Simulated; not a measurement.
# Rb2KF6V, a composed functional: a self-consistent calculation at fixed positions

Program: an electronic-structure code (development build), plane waves with its own PAW datasets. The cell is strained, with displaced atoms. It was generated, and needn't be a real material.

## Input

Lengths are in Å, energies in eV and positions fractional. Keys for the starting density, mixing and convergence are left out.

```yaml
crystal:
  lattice:
    - [0.056126, 4.542395, 4.561318]
    - [4.555736, 0.097377, 4.520068]
    - [4.594871, 4.54028, 0.058242]
  atoms:
    - { symbol: Rb, position: [0.237696, 0.26042, 0.260382] }
    - { symbol: Rb, position: [0.756829, 0.759824, 0.747125] }
    - { symbol: K, position: [0.508742, 0.508157, 0.503272] }
    - { symbol: F, position: [0.778158, 0.21626, 0.217423] }
    - { symbol: F, position: [0.20953, 0.765605, 0.225997] }
    - { symbol: F, position: [0.220194, 0.771528, 0.768289] }
    - { symbol: F, position: [0.769224, 0.224315, 0.791088] }
    - { symbol: F, position: [0.208529, 0.232793, 0.787588] }
    - { symbol: F, position: [0.780357, 0.771662, 0.21445] }
    - { symbol: V, position: [0.005761, 0.986345, 0.007945] }
kpoints:
  mp_grid: { grid: [4, 4, 4], shift: [0.5, 0.0, 0.0] }
magnetization:
  spin_polarized: false
scf:
  occupations: { method: gaussian, width: 0.0538 }
  lower_state_search: "off"
hamiltonian:
  pseudopotentials: { kind: paw }
  xc: { exchange: { rpw86: 0.89, rpbe: 0.11 }, correlation: lda }
basis:
  ecutwfc: 420
```

## Result

- Free energy: -16174.0469 eV per cell, -1617.4047 eV per atom (its zero depends on the PAW datasets)
- Energy extrapolated to zero smearing: -16174.0103 eV per cell
- Valence electrons: 82
- k-points at the start of the run: 32
- Spin: not polarised

Electrons near each atom are the smooth valence density's integral over a sphere (radii in Å: Rb 1.40, K 1.40, F 0.96, V 1.40). The spheres may overlap, only waves up to 11 Å⁻¹ are summed, and the values aren't ionic charges.

| Atom | Electrons |
|---|---|
| Rb 1 | 7.43 |
| Rb 2 | 7.43 |
| K 3 | 7.94 |
| F 4 | 6.71 |
| F 5 | 6.73 |
| F 6 | 6.71 |
| F 7 | 6.71 |
| F 8 | 6.70 |
| F 9 | 6.72 |
| V 10 | 12.51 |

Long-wave Fourier components of the smooth valence density, as its integral over the cell times exp(-iG·r), in electrons:

| h k l | d, Å | Re | Im |
|---|---|---|---|
| 1 1 1 | 5.297 | 10.4 | 1.29 |
| 1 0 0 | 5.211 | 12.1 | 0.32 |
| 0 0 1 | 5.207 | 10.8 | -0.39 |
| 0 1 0 | 5.147 | 9.03 | 1.34 |
| 0 1 1 | 4.546 | 18.2 | -0.61 |
| 1 1 0 | 4.511 | 18.2 | 1.93 |
| 1 0 1 | 4.491 | 18.4 | -0.42 |
| 1 1 2 | 3.229 | 13.3 | -3.35 |
| 2 1 1 | 3.218 | 13.3 | -2.37 |
| 1 2 1 | 3.208 | 12.2 | -1.94 |
| 1 0 -1 | 3.197 | 13.1 | 1.68 |
| 1 -1 0 | 3.162 | 12.4 | 0.19 |
| 0 1 -1 | 3.148 | 12.5 | -0.29 |
| 1 2 2 | 2.761 | 1.67 | 0.47 |

This state isn't known to be the ground state.
